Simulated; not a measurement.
# Cu2Ce2Sn2, PBE: a self-consistent calculation at fixed positions

Program: an electronic-structure code (development build), plane waves with its own PAW datasets. The cell is strained, with displaced atoms. It was generated, and needn't be a real material.

## Input

Lengths are in Å, energies in eV and positions fractional. Keys for the starting density, mixing and convergence are left out.

```yaml
crystal:
  lattice:
    - [2.225496, 3.870881, 0.00276]
    - [-2.228704, 3.872733, -0.005183]
    - [0.01363, -0.002401, 7.688322]
  atoms:
    - { symbol: Cu, position: [0.330295, 0.3468, 0.242112] }
    - { symbol: Cu, position: [0.646167, 0.647917, 0.744302] }
    - { symbol: Ce, position: [0.975589, 0.01174, 0.00292] }
    - { symbol: Ce, position: [0.997565, 0.985396, 0.500081] }
    - { symbol: Sn, position: [0.318834, 0.335013, 0.753362] }
    - { symbol: Sn, position: [0.682203, 0.672758, 0.260864] }
kpoints:
  mp_grid: { grid: [5, 5, 3], shift: [0.5, 0.5, 0.5] }
magnetization:
  spin_polarized: false
scf:
  occupations: { method: fermi_dirac }
  lower_state_search: "off"
hamiltonian:
  pseudopotentials: { kind: paw }
  xc: pbe
basis:
  ecutwfc: 420
```

## Result

- Free energy: -38452.6262 eV per cell, -6408.7710 eV per atom (its zero depends on the PAW datasets)
- Energy extrapolated to zero smearing: -38452.3823 eV per cell
- Valence electrons: 90
- k-points at the start of the run: 38
- Spin: not polarised

Electrons near each atom are the smooth valence density's integral over a sphere (radii in Å: Cu 1.40, Ce 1.40, Sn 1.40). The spheres may overlap, only waves up to 11 Å⁻¹ are summed, and the values aren't ionic charges.

| Atom | Electrons |
|---|---|
| Cu 1 | 18.64 |
| Cu 2 | 18.64 |
| Ce 3 | 9.37 |
| Ce 4 | 9.38 |
| Sn 5 | 12.53 |
| Sn 6 | 12.56 |

Long-wave Fourier components of the smooth valence density, as its integral over the cell times exp(-iG·r), in electrons:

| h k l | d, Å | Re | Im |
|---|---|---|---|
| 0 0 1 | 7.688 | -0.35 | -0.14 |
| 1 1 0 | 3.872 | -10.3 | 0.51 |
| 0 1 0 | 3.862 | -15.5 | 0.04 |
| 1 0 0 | 3.860 | -12.9 | -0.17 |
| 0 0 2 | 3.844 | -38.6 | -1.21 |
| 1 1 -1 | 3.459 | -13.8 | -1.18 |
| 1 1 1 | 3.457 | 14.0 | 4.63 |
| 0 1 -1 | 3.456 | 9.12 | -1.81 |
| 1 0 1 | 3.453 | -9.00 | -3.17 |
| 0 1 1 | 3.447 | -8.94 | -3.66 |
| 1 0 -1 | 3.446 | 9.15 | 0.99 |
| 0 1 -2 | 2.729 | 31.9 | -0.42 |
| 1 1 -2 | 2.729 | 25.3 | 1.41 |
| 1 0 2 | 2.728 | 27.7 | 2.32 |

This state isn't known to be the ground state.
